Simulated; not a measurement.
# SHf, a composed functional: a self-consistent calculation at fixed positions

Program: an electronic-structure code (development build), plane waves with its own PAW datasets. The cell is a known structure type with other elements put in, then strained and with its atoms displaced. It was generated, and needn't be a real material.

## Input

Lengths are in Å, energies in eV and positions fractional. Keys for the starting density, mixing and convergence are left out.

```yaml
crystal:
  lattice:
    - [-0.007122, 2.664844, 2.665879]
    - [2.66741, 0.001935, 2.656821]
    - [2.685398, 2.673775, -0.016054]
  atoms:
    - { symbol: S, position: [0.999627, 0.022348, 0.003508] }
    - { symbol: Hf, position: [0.495389, 0.517554, 0.452054] }
kpoints:
  mp_grid: { grid: [6, 6, 6], shift: [0.0, 0.0, 0.5] }
magnetization:
  spin_polarized: false
scf:
  occupations: { method: cold, width: 0.0363 }
  lower_state_search: "off"
hamiltonian:
  pseudopotentials: { kind: paw }
  xc:
    exchange: { pbe: { weight: 1.0, kappa: 1.179, mu: 0.2114 } }
    correlation: pbesol
basis:
  ecutwfc: 420
```

## Result

- Free energy: -16638.7941 eV per cell, -8319.3971 eV per atom (its zero depends on the PAW datasets)
- Energy extrapolated to zero smearing: -16638.7941 eV per cell
- Valence electrons: 32
- k-points at the start of the run: 108
- Spin: not polarised

Electrons near each atom are the smooth valence density's integral over a sphere (radii in Å: S 1.32, Hf 1.40). The spheres may overlap, only waves up to 11 Å⁻¹ are summed, and the values aren't ionic charges.

| Atom | Electrons |
|---|---|
| S 1 | 5.61 |
| Hf 2 | 23.97 |

Long-wave Fourier components of the smooth valence density, as its integral over the cell times exp(-iG·r), in electrons:

| h k l | d, Å | Re | Im |
|---|---|---|---|
| 0 0 1 | 3.103 | -14.2 | -5.39 |
| 1 0 0 | 3.089 | -14.9 | -0.51 |
| 1 1 1 | 3.078 | -14.5 | -4.36 |
| 0 1 0 | 3.075 | -14.8 | 1.55 |
| 0 1 1 | 2.680 | 17.8 | 2.72 |
| 1 1 0 | 2.669 | 18.0 | -1.58 |
| 1 0 1 | 2.668 | 17.2 | 5.15 |
| 1 0 -1 | 1.900 | 11.6 | -3.04 |
| 1 1 2 | 1.895 | 10.5 | 5.52 |
| 0 1 -1 | 1.890 | 11.0 | -4.59 |
| 1 -1 0 | 1.887 | 11.8 | 1.65 |
| 2 1 1 | 1.885 | 11.5 | 2.67 |
| 1 2 1 | 1.882 | 11.8 | 1.04 |
| 0 1 2 | 1.621 | -7.87 | -4.27 |

This state isn't known to be the ground state.
